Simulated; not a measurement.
# In2Ca2O2, PBE: a self-consistent calculation at fixed positions

Program: an electronic-structure code (development build), plane waves with its own PAW datasets. The cell is a known structure type with other elements put in, at an estimated volume. It was generated, and needn't be a real material.

## Input

Lengths are in Å, energies in eV and positions fractional. Keys for the starting density, mixing and convergence are left out.

```yaml
crystal:
  lattice:
    - [3.727361, 0.0, 0.0]
    - [0.0, 3.727361, 0.0]
    - [0.0, 0.0, 7.891148]
  atoms:
    - { symbol: In, position: [0.0, 0.5, 0.0839] }
    - { symbol: In, position: [0.5, 0.0, 0.9161] }
    - { symbol: Ca, position: [0.0, 0.5, 0.6503] }
    - { symbol: Ca, position: [0.5, 0.0, 0.3497] }
    - { symbol: O, position: [0.0, 0.5, 0.33] }
    - { symbol: O, position: [0.5, 0.0, 0.67] }
kpoints:
  mp_grid: { grid: [5, 5, 3], shift: [0.5, 0.5, 0.5] }
magnetization:
  spin_polarized: false
scf:
  occupations: { method: gaussian, width: 0.2919 }
  lower_state_search: "off"
hamiltonian:
  pseudopotentials: { kind: paw }
  xc: pbe
basis:
  ecutwfc: 420
```

## Result

- Free energy: -15967.0613 eV per cell, -2661.1769 eV per atom (its zero depends on the PAW datasets)
- Energy extrapolated to zero smearing: -15967.0014 eV per cell
- Valence electrons: 58
- k-points at the start of the run: 12
- Spin: not polarised

Electrons near each atom are the smooth valence density's integral over a sphere (radii in Å: In 1.40, Ca 1.40, O 0.95). The spheres may overlap, only waves up to 11 Å⁻¹ are summed, and the values aren't ionic charges.

| Atom | Electrons |
|---|---|
| In 1 | 11.81 |
| In 2 | 11.81 |
| Ca 3 | 8.45 |
| Ca 4 | 8.45 |
| O 5 | 5.66 |
| O 6 | 5.66 |

Long-wave Fourier components of the smooth valence density, as its integral over the cell times exp(-iG·r), in electrons:

| h k l | d, Å | Re | Im |
|---|---|---|---|
| 0 0 1 | 7.891 | 4.51 | 0.00 |
| 0 0 2 | 3.946 | -0.44 | 0.00 |
| 0 1 1 | 3.370 | 0.00 | 6.76 |
| 0 1 -1 | 3.370 | 0.00 | -6.76 |
| 1 0 1 | 3.370 | 0.00 | -6.76 |
| 1 0 -1 | 3.370 | 0.00 | 6.76 |
| 0 1 2 | 2.709 | 0.00 | 14.4 |
| 0 1 -2 | 2.709 | 0.00 | -14.4 |
| 1 0 2 | 2.709 | 0.00 | -14.4 |
| 1 0 -2 | 2.709 | 0.00 | 14.4 |
| 1 1 0 | 2.636 | -31.6 | 0.00 |
| 1 -1 0 | 2.636 | -31.6 | 0.00 |
| 0 0 3 | 2.630 | 17.8 | 0.00 |
| 1 1 1 | 2.500 | -1.50 | 0.00 |

This state isn't known to be the ground state.
